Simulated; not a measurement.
# SO4Zn, a composed functional: a self-consistent calculation at fixed positions

Program: an electronic-structure code (development build), plane waves with its own PAW datasets. The cell is strained, with displaced atoms. It was generated, and needn't be a real material.

## Input

Lengths are in Å, energies in eV and positions fractional. Keys for the starting density, mixing and convergence are left out.

```yaml
crystal:
  lattice:
    - [0.023301, 3.651401, 3.696636]
    - [3.684065, -0.051706, 3.771642]
    - [3.562115, 3.604458, 0.070245]
  atoms:
    - { symbol: S, position: [0.986161, 0.006394, 0.977401] }
    - { symbol: O, position: [0.893296, 0.823986, 0.903438] }
    - { symbol: O, position: [0.890171, 0.87644, 0.349738] }
    - { symbol: O, position: [0.36349, 0.883749, 0.869648] }
    - { symbol: O, position: [0.910484, 0.341297, 0.882152] }
    - { symbol: Zn, position: [0.728157, 0.773461, 0.741327] }
kpoints:
  mp_grid: { grid: [4, 4, 4], shift: [0.0, 0.0, 0.0] }
magnetization:
  spin_polarized: false
scf:
  occupations: { method: fermi_dirac }
  lower_state_search: "off"
hamiltonian:
  pseudopotentials: { kind: paw }
  xc: { exchange: r2scan, correlation: pbe }
basis:
  ecutwfc: 500
```

## Result

- Free energy: -6499.2630 eV per cell, -1083.2105 eV per atom (its zero depends on the PAW datasets)
- Energy extrapolated to zero smearing: -6499.2630 eV per cell
- Valence electrons: 42
- k-points at the start of the run: 36
- Spin: not polarised

Electrons near each atom are the smooth valence density's integral over a sphere (radii in Å: S 1.32, O 0.95, Zn 1.40). The spheres may overlap, only waves up to 11 Å⁻¹ are summed, and the values aren't ionic charges.

| Atom | Electrons |
|---|---|
| S 1 | 9.15 |
| O 2 | 6.08 |
| O 3 | 6.11 |
| O 4 | 6.14 |
| O 5 | 6.01 |
| Zn 6 | 14.99 |

Long-wave Fourier components of the smooth valence density, as its integral over the cell times exp(-iG·r), in electrons:

| h k l | d, Å | Re | Im |
|---|---|---|---|
| 0 1 0 | 4.316 | 12.2 | 17.1 |
| 1 1 1 | 4.234 | 11.4 | -16.4 |
| 1 0 0 | 4.199 | 11.2 | 15.2 |
| 0 0 1 | 4.126 | 11.4 | 16.0 |
| 1 1 0 | 3.697 | -6.70 | 0.09 |
| 1 0 1 | 3.653 | -2.50 | -1.60 |
| 0 1 1 | 3.608 | -5.22 | 1.22 |
| 1 2 1 | 2.635 | 9.62 | -2.49 |
| 1 -1 0 | 2.603 | 9.04 | 1.59 |
| 0 1 -1 | 2.599 | 8.82 | -0.67 |
| 2 1 1 | 2.598 | 8.98 | 0.47 |
| 1 1 2 | 2.533 | 9.07 | 0.98 |
| 1 0 -1 | 2.532 | 9.04 | 0.98 |
| 1 2 0 | 2.253 | -6.24 | -3.89 |

This state isn't known to be the ground state.
